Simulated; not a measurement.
# Si2LuRu2, PBE: a self-consistent calculation at fixed positions

Program: an electronic-structure code (development build), plane waves with its own PAW datasets. The cell is a known structure type with other elements put in, then strained and with its atoms displaced. It was generated, and needn't be a real material.

## Input

Lengths are in Å, energies in eV and positions fractional. Keys for the starting density, mixing and convergence are left out.

```yaml
crystal:
  lattice:
    - [0.007098, 4.041055, 0.026284]
    - [4.01637, 0.007098, -0.047649]
    - [2.07021, 1.991821, -4.934262]
  atoms:
    - { symbol: Si, position: [0.380313, 0.378872, 0.248467] }
    - { symbol: Si, position: [0.643261, 0.601987, 0.758606] }
    - { symbol: Lu, position: [1.3e-05, 0.019244, 0.983666] }
    - { symbol: Ru, position: [0.746721, 0.233515, 0.498193] }
    - { symbol: Ru, position: [0.240291, 0.735449, 0.510949] }
kpoints:
  mp_grid: { grid: [5, 5, 4], shift: [0.5, 0.5, 0.0] }
magnetization:
  spin_polarized: false
scf:
  occupations: { method: fermi_dirac }
  lower_state_search: "off"
hamiltonian:
  pseudopotentials: { kind: paw }
  xc: pbe
basis:
  ecutwfc: 420
```

## Result

- Free energy: -27765.4492 eV per cell, -5553.0898 eV per atom (its zero depends on the PAW datasets)
- Energy extrapolated to zero smearing: -27765.4031 eV per cell
- Valence electrons: 65
- k-points at the start of the run: 51
- Spin: not polarised

Electrons near each atom are the smooth valence density's integral over a sphere (radii in Å: Si 1.40, Lu 1.40, Ru 1.40). The spheres may overlap, only waves up to 11 Å⁻¹ are summed, and the values aren't ionic charges.

| Atom | Electrons |
|---|---|
| Si 1 | 4.05 |
| Si 2 | 4.12 |
| Lu 3 | 22.85 |
| Ru 4 | 15.53 |
| Ru 5 | 15.54 |

Long-wave Fourier components of the smooth valence density, as its integral over the cell times exp(-iG·r), in electrons:

| h k l | d, Å | Re | Im |
|---|---|---|---|
| 0 0 1 | 4.922 | -5.06 | 2.94 |
| 1 0 0 | 3.756 | 17.3 | 0.21 |
| 0 1 1 | 3.749 | 15.8 | -0.53 |
| 1 0 1 | 3.721 | 16.9 | 2.23 |
| 0 1 0 | 3.688 | 16.4 | -2.46 |
| 1 1 1 | 2.854 | 0.19 | -2.43 |
| 1 -1 0 | 2.843 | -0.04 | 2.79 |
| 0 1 2 | 2.571 | 17.8 | 1.37 |
| 1 0 -1 | 2.564 | 15.3 | -1.71 |
| 1 0 2 | 2.531 | 14.8 | 3.04 |
| 0 1 -1 | 2.512 | 16.1 | -3.26 |
| 1 -1 -1 | 2.490 | 30.8 | -0.13 |
| 1 1 2 | 2.477 | 30.7 | 2.55 |
| 0 0 2 | 2.461 | 29.1 | 2.22 |

This state isn't known to be the ground state.
